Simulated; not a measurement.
# NaCu2S2, a composed functional: a self-consistent calculation at fixed positions

Program: an electronic-structure code (development build), plane waves with its own PAW datasets. The cell is a known structure type with other elements put in, at an estimated volume. It was generated, and needn't be a real material.

## Input

Lengths are in Å, energies in eV and positions fractional. Keys for the starting density, mixing and convergence are left out.

```yaml
crystal:
  lattice:
    - [-2.58984017, 2.60266561, 0.0]
    - [2.58984017, 0.0, 6.24923887]
    - [2.58984017, 2.60266561, 0.0]
  atoms:
    - { symbol: Na, position: [0.5, 0.0, 0.5] }
    - { symbol: Cu, position: [0.25, 0.5, 0.25] }
    - { symbol: Cu, position: [0.75, 0.5, 0.75] }
    - { symbol: S, position: [0.1428, 0.2856, 0.8572] }
    - { symbol: S, position: [0.8572, 0.7144, 0.1428] }
kpoints:
  mp_grid: { grid: [5, 3, 5], shift: [0.5, 0.0, 0.5] }
magnetization:
  spin_polarized: false
scf:
  occupations: { method: gaussian, width: 0.0105 }
  lower_state_search: "off"
hamiltonian:
  pseudopotentials: { kind: paw }
  xc: { exchange: rpbe, correlation: lda }
basis:
  ecutwfc: 420
```

## Result

- Free energy: -16671.5436 eV per cell, -3334.3087 eV per atom (its zero depends on the PAW datasets)
- Energy extrapolated to zero smearing: -16671.5433 eV per cell
- Valence electrons: 59
- k-points at the start of the run: 24
- Spin: not polarised

Electrons near each atom are the smooth valence density's integral over a sphere (radii in Å: Na 1.40, Cu 1.40, S 1.32). The spheres may overlap, only waves up to 11 Å⁻¹ are summed, and the values aren't ionic charges.

| Atom | Electrons |
|---|---|
| Na 1 | 8.11 |
| Cu 2 | 19.08 |
| Cu 3 | 19.08 |
| S 4 | 5.59 |
| S 5 | 5.59 |

Long-wave Fourier components of the smooth valence density, as its integral over the cell times exp(-iG·r), in electrons:

| h k l | d, Å | Re | Im |
|---|---|---|---|
| 0 1 0 | 6.249 | -29.5 | 0.00 |
| 0 0 1 | 3.523 | -2.75 | 0.00 |
| 0 1 1 | 3.523 | -2.75 | 0.00 |
| 1 0 0 | 3.523 | -2.75 | 0.00 |
| 1 -1 0 | 3.523 | -2.75 | 0.00 |
| 0 2 0 | 3.125 | 31.2 | 0.00 |
| 0 1 -1 | 2.755 | -10.5 | 0.00 |
| 0 2 1 | 2.755 | -10.5 | 0.00 |
| 1 1 0 | 2.755 | -10.5 | 0.00 |
| 1 -2 0 | 2.755 | -10.5 | 0.00 |
| 1 0 1 | 2.603 | -16.9 | 0.00 |
| 1 -1 -1 | 2.590 | -16.9 | 0.00 |
| 1 1 1 | 2.403 | 31.2 | 0.00 |
| 1 -1 1 | 2.403 | 31.2 | 0.00 |

This state isn't known to be the ground state.
